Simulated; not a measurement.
# Eu2O2Cl2, a composed functional: a self-consistent calculation at fixed positions

Program: an electronic-structure code (development build), plane waves with its own PAW datasets. The cell is a known structure type with other elements put in, at an estimated volume. It was generated, and needn't be a real material.

## Input

Lengths are in Å, energies in eV and positions fractional. Keys for the starting density, mixing and convergence are left out.

```yaml
crystal:
  lattice:
    - [3.798129, 0.0, 0.0]
    - [0.0, 3.798129, 0.0]
    - [0.0, 0.0, 7.757901]
  atoms:
    - { symbol: Eu, position: [0.0, 0.5, 0.145], spin: 7.0 }
    - { symbol: Eu, position: [0.5, 0.0, 0.855], spin: -7.0 }
    - { symbol: O, position: [0.0, 0.0, 0.0] }
    - { symbol: O, position: [0.5, 0.5, 0.0] }
    - { symbol: Cl, position: [0.0, 0.5, 0.66] }
    - { symbol: Cl, position: [0.5, 0.0, 0.34] }
kpoints:
  mp_grid: { grid: [5, 5, 3], shift: [0, 0, 0] }
magnetization:
  spin_polarized: true
scf:
  occupations: { method: cold, width: 0.0571 }
hamiltonian:
  pseudopotentials: { kind: paw }
  xc:
    exchange: hjs_pbesol
    correlation: pbesol
    exx: { coeff: 0.322, omega: 0.168 }
basis:
  ecutwfc: 420
```

## Result

- Free energy: -20679.8039 eV per cell, -3446.6340 eV per atom (its zero depends on the PAW datasets)
- Energy extrapolated to zero smearing: -20679.8039 eV per cell
- Valence electrons: 60
- k-points at the start of the run: 12
- Spin: collinear
- Total spin moment of the cell: about 0.0 μB

Electrons near each atom are the smooth valence density's integral over a sphere (radii in Å: Eu 1.40, O 0.95, Cl 1.28). The spheres may overlap, only waves up to 11 Å⁻¹ are summed, and the values aren't ionic charges. The spin moments are the program's own, from other spheres that don't overlap.

| Atom | Electrons | Spin moment, μB |
|---|---|---|
| Eu 1 | 14.81 | 5.85 |
| Eu 2 | 14.81 | -5.85 |
| O 3 | 5.86 | 0.00 |
| O 4 | 5.86 | 0.00 |
| Cl 5 | 6.24 | 0.01 |
| Cl 6 | 6.24 | -0.01 |

Long-wave Fourier components of the smooth valence density, as its integral over the cell times exp(-iG·r), in electrons:

| h k l | d, Å | Re | Im |
|---|---|---|---|
| 0 0 1 | 7.758 | 23.4 | 0.00 |
| 0 0 2 | 3.879 | 0.78 | 0.00 |
| 0 1 1 | 3.411 | 0.00 | 9.58 |
| 0 1 -1 | 3.411 | 0.00 | -9.58 |
| 1 0 1 | 3.411 | 0.00 | -9.58 |
| 1 0 -1 | 3.411 | 0.00 | 9.58 |
| 0 1 2 | 2.714 | 0.00 | 22.3 |
| 0 1 -2 | 2.714 | 0.00 | -22.3 |
| 1 0 2 | 2.714 | 0.00 | -22.3 |
| 1 0 -2 | 2.714 | 0.00 | 22.3 |
| 1 1 0 | 2.686 | -14.5 | 0.00 |
| 1 -1 0 | 2.686 | -14.5 | 0.00 |
| 0 0 3 | 2.586 | -1.64 | 0.00 |
| 1 1 1 | 2.538 | 1.01 | 0.00 |

This state isn't known to be the ground state.
